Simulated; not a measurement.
# Ge2TmCo2, PBE: a self-consistent calculation at fixed positions

Program: an electronic-structure code (development build), plane waves with its own PAW datasets. The cell is a known structure type with other elements put in, then strained and with its atoms displaced. It was generated, and needn't be a real material.

## Input

Lengths are in Å, energies in eV and positions fractional. Keys for the starting density, mixing and convergence are left out.

```yaml
crystal:
  lattice:
    - [-0.001896, 3.968959, -0.001169]
    - [3.970949, -0.001896, -0.000181]
    - [1.984766, 1.985081, -5.265546]
  atoms:
    - { symbol: Ge, position: [0.375005, 0.381235, 0.255155] }
    - { symbol: Ge, position: [0.610628, 0.618966, 0.734146] }
    - { symbol: Tm, position: [0.008355, 0.009645, 0.996765] }
    - { symbol: Co, position: [0.748793, 0.21174, 0.504] }
    - { symbol: Co, position: [0.25336, 0.747143, 0.48598] }
kpoints:
  mp_grid: { grid: [5, 5, 4], shift: [0.0, 0.0, 0.0] }
magnetization:
  spin_polarized: false
scf:
  occupations: { method: fermi_dirac }
  lower_state_search: "off"
hamiltonian:
  pseudopotentials: { kind: paw }
  xc: pbe
basis:
  ecutwfc: 420
```

## Result

- Free energy: -31756.2308 eV per cell, -6351.2462 eV per atom (its zero depends on the PAW datasets)
- Energy extrapolated to zero smearing: -31756.0128 eV per cell
- Valence electrons: 85
- k-points at the start of the run: 51
- Spin: not polarised

Electrons near each atom are the smooth valence density's integral over a sphere (radii in Å: Ge 1.40, Tm 1.40, Co 1.39). The spheres may overlap, only waves up to 11 Å⁻¹ are summed, and the values aren't ionic charges.

| Atom | Electrons |
|---|---|
| Ge 1 | 13.29 |
| Ge 2 | 13.31 |
| Tm 3 | 20.84 |
| Co 4 | 16.86 |
| Co 5 | 16.86 |

Long-wave Fourier components of the smooth valence density, as its integral over the cell times exp(-iG·r), in electrons:

| h k l | d, Å | Re | Im |
|---|---|---|---|
| 0 0 1 | 5.265 | -12.4 | -0.61 |
| 0 1 1 | 3.716 | 2.50 | -1.41 |
| 0 1 0 | 3.715 | 4.79 | -0.67 |
| 1 0 1 | 3.715 | 2.96 | -1.66 |
| 1 0 0 | 3.713 | 1.22 | -1.65 |
| 1 -1 0 | 2.808 | 9.71 | 4.29 |
| 1 1 1 | 2.806 | 9.39 | -3.71 |
| 0 0 2 | 2.632 | 19.9 | 0.85 |
| 1 0 2 | 2.630 | 31.4 | 1.60 |
| 0 1 2 | 2.630 | 29.0 | 0.66 |
| 0 1 -1 | 2.630 | 23.5 | -2.02 |
| 1 0 -1 | 2.628 | 29.0 | -0.97 |
| 1 -1 1 | 2.478 | 34.8 | -2.04 |
| 1 -1 -1 | 2.478 | 35.1 | -3.96 |

This state isn't known to be the ground state.
